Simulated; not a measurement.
# Bi2Ba2S8B2, r2SCAN: a self-consistent calculation at fixed positions

Program: an electronic-structure code (development build), plane waves with its own PAW datasets. The cell matches entry 4316058 of the Crystallography Open Database, at 0.979 times its volume per atom.

## Input

Lengths are in Å, energies in eV and positions fractional. Keys for the starting density, mixing and convergence are left out.

```yaml
crystal:
  lattice:
    - [0.0, 6.200807, 0.0]
    - [7.440631, -3.100404, 0.0]
    - [1.509561, 0.0, -7.351377]
  atoms:
    - { symbol: Bi, position: [0.4535, 0.907, 0.2573] }
    - { symbol: Bi, position: [0.5465, 0.093, 0.7427] }
    - { symbol: Ba, position: [0.81908, 0.63816, 0.69226] }
    - { symbol: Ba, position: [0.18092, 0.36184, 0.30774] }
    - { symbol: S, position: [0.3411, 0.6822, 0.5497] }
    - { symbol: S, position: [0.6589, 0.3178, 0.4503] }
    - { symbol: S, position: [0.9657, 0.9314, 0.3195] }
    - { symbol: S, position: [0.0343, 0.0686, 0.6805] }
    - { symbol: S, position: [0.61098, 0.71916, 0.0688] }
    - { symbol: S, position: [0.89182, 0.28084, 0.9312] }
    - { symbol: S, position: [0.38902, 0.28084, 0.9312] }
    - { symbol: S, position: [0.10818, 0.71916, 0.0688] }
    - { symbol: B, position: [0.8969, 0.7938, 0.1556] }
    - { symbol: B, position: [0.1031, 0.2062, 0.8444] }
kpoints:
  mp_grid: { grid: [3, 3, 3], shift: [0.0, 0.5, 0.0] }
magnetization:
  spin_polarized: false
scf:
  occupations: { method: fermi_dirac }
  lower_state_search: "off"
hamiltonian:
  pseudopotentials: { kind: paw }
  xc: r2scan
basis:
  ecutwfc: 500
```

## Result

- Free energy: -44326.0482 eV per cell, -3166.1463 eV per atom (its zero depends on the PAW datasets)
- Energy extrapolated to zero smearing: -44326.0482 eV per cell
- Valence electrons: 104
- k-points at the start of the run: 10
- Spin: not polarised

Electrons near each atom are the smooth valence density's integral over a sphere (radii in Å: Bi 1.40, Ba 1.40, S 1.32, B 1.15). The spheres may overlap, only waves up to 11 Å⁻¹ are summed, and the values aren't ionic charges.

| Atom | Electrons |
|---|---|
| Bi 1 | 12.70 |
| Bi 2 | 12.70 |
| Ba 3 | 7.32 |
| Ba 4 | 7.32 |
| S 5 | 5.32 |
| S 6 | 5.32 |
| S 7 | 5.59 |
| S 8 | 5.59 |
| S 9 | 5.54 |
| S 10 | 5.54 |
| S 11 | 5.54 |
| S 12 | 5.54 |
| B 13 | 3.45 |
| B 14 | 3.45 |

Long-wave Fourier components of the smooth valence density, as the integral over the cell of the density times exp(-iG·r), in electrons:

| h k l | d, Å | Re | Im |
|---|---|---|---|
| 0 0 1 | 7.351 | 0.51 | 0.00 |
| 0 1 0 | 7.289 | 14.0 | 0.00 |
| 0 1 1 | 5.791 | 15.8 | 0.00 |
| 1 -1 0 | 5.706 | -9.25 | 0.00 |
| 1 0 0 | 5.706 | -9.25 | 0.00 |
| 0 1 -1 | 4.723 | -15.1 | 0.00 |
| 1 0 1 | 4.690 | -8.45 | 0.00 |
| 1 -1 -1 | 4.690 | -8.45 | 0.00 |
| 1 0 -1 | 4.345 | 11.8 | 0.00 |
| 1 -1 1 | 4.345 | 11.8 | 0.00 |
| 1 1 0 | 3.825 | -10.0 | 0.00 |
| 1 -2 0 | 3.825 | -10.0 | 0.00 |
| 0 0 2 | 3.676 | -16.6 | 0.00 |
| 0 2 0 | 3.644 | -9.98 | 0.00 |

This state isn't known to be the ground state.
